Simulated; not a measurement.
# F10AgAuB2, a composed functional: a self-consistent calculation at fixed positions

Program: an electronic-structure code (development build), plane waves with its own PAW datasets. The cell is a crystal's, with a point defect. It was generated, and needn't be a real material.

## Input

Lengths are in Å, energies in eV and positions fractional. Keys for the starting density, mixing and convergence are left out.

```yaml
crystal:
  lattice:
    - [6.708701, 0.05065, 0.016575]
    - [0.05065, 6.633518, 0.020226]
    - [0.009925, 0.012111, 4.005021]
  atoms:
    - { symbol: F, position: [0.308138, 0.594937, 0.177903] }
    - { symbol: F, position: [0.903057, 0.312604, 0.205416] }
    - { symbol: F, position: [0.178228, 0.911044, 0.196307] }
    - { symbol: F, position: [0.586114, 0.177502, 0.211202] }
    - { symbol: F, position: [0.692657, 0.406009, 0.804703] }
    - { symbol: F, position: [0.087254, 0.693595, 0.804491] }
    - { symbol: F, position: [0.823872, 0.089402, 0.809093] }
    - { symbol: F, position: [0.410986, 0.811919, 0.795585] }
    - { symbol: F, position: [0.246969, 0.245362, 0.685066] }
    - { symbol: F, position: [0.757577, 0.752215, 0.308549] }
    - { symbol: Ag, position: [0.25329, 0.251552, 0.177217] }
    - { symbol: Au, position: [0.740854, 0.751384, 0.815018] }
    - { symbol: B, position: [0.256066, 0.738026, 0.999615] }
    - { symbol: B, position: [0.746957, 0.252553, 0.994735] }
kpoints:
  mp_grid: { grid: [3, 3, 5], shift: [0.5, 0.5, 0.5] }
magnetization:
  spin_polarized: false
scf:
  occupations: { method: fermi_dirac }
  lower_state_search: "off"
hamiltonian:
  pseudopotentials: { kind: paw }
  xc: { exchange: rpw86, correlation: none }
basis:
  ecutwfc: 420
```

## Result

- Free energy: -29040.6077 eV per cell, -2074.3291 eV per atom (its zero depends on the PAW datasets)
- Energy extrapolated to zero smearing: -29040.5673 eV per cell
- Valence electrons: 114
- k-points at the start of the run: 23
- Spin: not polarised

Electrons near each atom are the smooth valence density's integral over a sphere (radii in Å: F 0.96, Ag 1.40, Au 1.40, B 1.15). The spheres may overlap, only waves up to 11 Å⁻¹ are summed, and the values aren't ionic charges.

| Atom | Electrons |
|---|---|
| F 1 | 6.96 |
| F 2 | 6.82 |
| F 3 | 6.78 |
| F 4 | 6.78 |
| F 5 | 6.89 |
| F 6 | 6.82 |
| F 7 | 6.82 |
| F 8 | 6.82 |
| F 9 | 6.70 |
| F 10 | 6.72 |
| Ag 11 | 17.96 |
| Au 12 | 17.65 |
| B 13 | 6.61 |
| B 14 | 6.11 |

Long-wave Fourier components of the smooth valence density, as its integral over the cell times exp(-iG·r), in electrons:

| h k l | d, Å | Re | Im |
|---|---|---|---|
| 1 0 0 | 6.708 | 0.04 | -0.16 |
| 0 1 0 | 6.633 | 0.99 | -0.07 |
| 1 1 0 | 4.753 | -14.4 | -0.17 |
| 1 -1 0 | 4.681 | 14.6 | 0.37 |
| 0 0 1 | 4.005 | 26.4 | -0.34 |
| 1 0 1 | 3.446 | -21.2 | -1.75 |
| 0 1 1 | 3.438 | -22.5 | 0.02 |
| 1 0 -1 | 3.431 | 21.0 | -0.92 |
| 0 1 -1 | 3.419 | 21.2 | 0.30 |
| 2 0 0 | 3.354 | -45.6 | -0.04 |
| 0 2 0 | 3.316 | -46.3 | -0.04 |
| 1 1 1 | 3.074 | 5.93 | 1.53 |
| 1 1 -1 | 3.051 | 1.70 | -0.64 |
| 1 -1 -1 | 3.044 | -1.18 | 1.07 |

This state isn't known to be the ground state.
